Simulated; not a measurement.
# KRh2P2, PBE: a self-consistent calculation at fixed positions

Program: an electronic-structure code (development build), plane waves with its own PAW datasets. The cell is a slab in vacuum. It was generated, and needn't be a real material.

## Input

Lengths are in Å, energies in eV and positions fractional. Keys for the starting density, mixing and convergence are left out.

```yaml
crystal:
  lattice:
    - [4.030884, 0.0, 0.0]
    - [2.080203, 6.938828, 0.0]
    - [0.0, 0.0, 17.48630174]
  atoms:
    - { symbol: K, position: [0.992691, 0.985268, 0.41847691] }
    - { symbol: Rh, position: [0.162971, 0.616561, 0.58152309] }
    - { symbol: Rh, position: [0.725744, 0.543468, 0.47331447] }
    - { symbol: P, position: [0.288727, 0.354994, 0.49214977] }
    - { symbol: P, position: [0.545578, 0.841026, 0.56276152] }
kpoints:
  mp_grid: { grid: [5, 3, 1], shift: [0.0, 0.0, 0.0] }
magnetization:
  spin_polarized: false
scf:
  occupations: { method: fermi_dirac }
hamiltonian:
  pseudopotentials: { kind: paw }
  xc: pbe
basis:
  ecutwfc: 420
```

## Result

- Free energy: -15853.6146 eV per cell, -3170.7229 eV per atom (its zero depends on the PAW datasets)
- Energy extrapolated to zero smearing: -15853.5192 eV per cell
- Valence electrons: 53
- k-points at the start of the run: 8
- Spin: not polarised

Electrons near each atom are the smooth valence density's integral over a sphere (radii in Å: K 1.40, Rh 1.40, P 1.39). The spheres may overlap, only waves up to 11 Å⁻¹ are summed, and the values aren't ionic charges.

| Atom | Electrons |
|---|---|
| K 1 | 7.81 |
| Rh 2 | 16.02 |
| Rh 3 | 16.12 |
| P 4 | 4.47 |
| P 5 | 4.18 |

Long-wave Fourier components of the smooth valence density, as its integral over the cell times exp(-iG·r), in electrons:

| h k l | d, Å | Re | Im |
|---|---|---|---|
| 0 0 1 | 17.486 | -48.1 | 2.88 |
| 0 0 2 | 8.743 | 35.4 | -4.20 |
| 0 1 0 | 6.939 | -19.1 | 15.4 |
| 0 1 1 | 6.450 | 12.9 | -19.1 |
| 0 1 -1 | 6.450 | 23.7 | -7.83 |
| 0 0 3 | 5.829 | -19.2 | 3.20 |
| 0 1 2 | 5.435 | -7.07 | 17.4 |
| 0 1 -2 | 5.435 | -24.9 | -0.47 |
| 0 1 3 | 4.463 | 3.30 | -10.6 |
| 0 1 -3 | 4.463 | 22.3 | 6.29 |
| 0 0 4 | 4.372 | 4.49 | -0.17 |
| 1 1 0 | 3.881 | 3.10 | 1.03 |
| 1 0 0 | 3.861 | 7.54 | 0.20 |
| 1 1 1 | 3.788 | -9.14 | -1.83 |

This state isn't known to be the ground state.
